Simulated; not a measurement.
# O7Be4Te, r2SCAN: a self-consistent calculation at fixed positions

Program: an electronic-structure code (development build), plane waves with its own PAW datasets. The cell matches entry 2106455 of the Crystallography Open Database, at 1.043 times its volume per atom.

## Input

Lengths are in Å, energies in eV and positions fractional. Keys for the starting density, mixing and convergence are left out.

```yaml
crystal:
  lattice:
    - [0.0, 3.841493, 3.841493]
    - [3.841493, 0.0, 3.841493]
    - [3.841493, 3.841493, 0.0]
  atoms:
    - { symbol: O, position: [0.75, 0.75, 0.75] }
    - { symbol: O, position: [0.7468, 0.2532, 0.2532] }
    - { symbol: O, position: [0.7468, 0.2532, 0.7468] }
    - { symbol: O, position: [0.2532, 0.7468, 0.7468] }
    - { symbol: O, position: [0.2532, 0.7468, 0.2532] }
    - { symbol: O, position: [0.7468, 0.7468, 0.2532] }
    - { symbol: O, position: [0.2532, 0.2532, 0.7468] }
    - { symbol: Be, position: [0.627, 0.627, 0.627] }
    - { symbol: Be, position: [0.119, 0.627, 0.627] }
    - { symbol: Be, position: [0.627, 0.627, 0.119] }
    - { symbol: Be, position: [0.627, 0.119, 0.627] }
    - { symbol: Te, position: [0.0, 0.0, 0.0] }
kpoints:
  mp_grid: { grid: [4, 4, 4], shift: [0.0, 0.0, 0.0] }
magnetization:
  spin_polarized: false
scf:
  occupations: { method: cold, width: 0.1015 }
  lower_state_search: "off"
hamiltonian:
  pseudopotentials: { kind: paw }
  xc: r2scan
basis:
  ecutwfc: 500
```

## Result

- Free energy: -11358.2415 eV per cell, -946.5201 eV per atom (its zero depends on the PAW datasets)
- Energy extrapolated to zero smearing: -11358.2415 eV per cell
- Valence electrons: 66
- k-points at the start of the run: 8
- Spin: not polarised

Electrons near each atom are the smooth valence density's integral over a sphere (radii in Å: O 0.95, Be 1.31, Te 1.40). The spheres may overlap, only waves up to 11 Å⁻¹ are summed, and the values aren't ionic charges.

| Atom | Electrons |
|---|---|
| O 1 | 5.98 |
| O 2 | 5.88 |
| O 3 | 5.88 |
| O 4 | 5.88 |
| O 5 | 5.88 |
| O 6 | 5.88 |
| O 7 | 5.88 |
| Be 8 | 4.24 |
| Be 9 | 4.24 |
| Be 10 | 4.24 |
| Be 11 | 4.24 |
| Te 12 | 15.04 |

Long-wave Fourier components of the smooth valence density, as the integral over the cell of the density times exp(-iG·r), in electrons:

| h k l | d, Å | Re | Im |
|---|---|---|---|
| 0 0 1 | 4.436 | 9.73 | 6.73 |
| 0 1 0 | 4.436 | 9.73 | 6.73 |
| 1 0 0 | 4.436 | 9.73 | 6.73 |
| 1 1 1 | 4.436 | 9.73 | -6.73 |
| 0 1 1 | 3.841 | 15.7 | 0.00 |
| 1 0 1 | 3.841 | 15.7 | 0.00 |
| 1 1 0 | 3.841 | 15.7 | 0.00 |
| 0 1 -1 | 2.716 | 4.06 | 0.00 |
| 1 0 -1 | 2.716 | 4.06 | 0.00 |
| 1 1 2 | 2.716 | 4.06 | 0.00 |
| 1 -1 0 | 2.716 | 4.06 | 0.00 |
| 1 2 1 | 2.716 | 4.06 | 0.00 |
| 2 1 1 | 2.716 | 4.06 | 0.00 |
| 1 1 -1 | 2.317 | 7.71 | 3.49 |

This state isn't known to be the ground state.
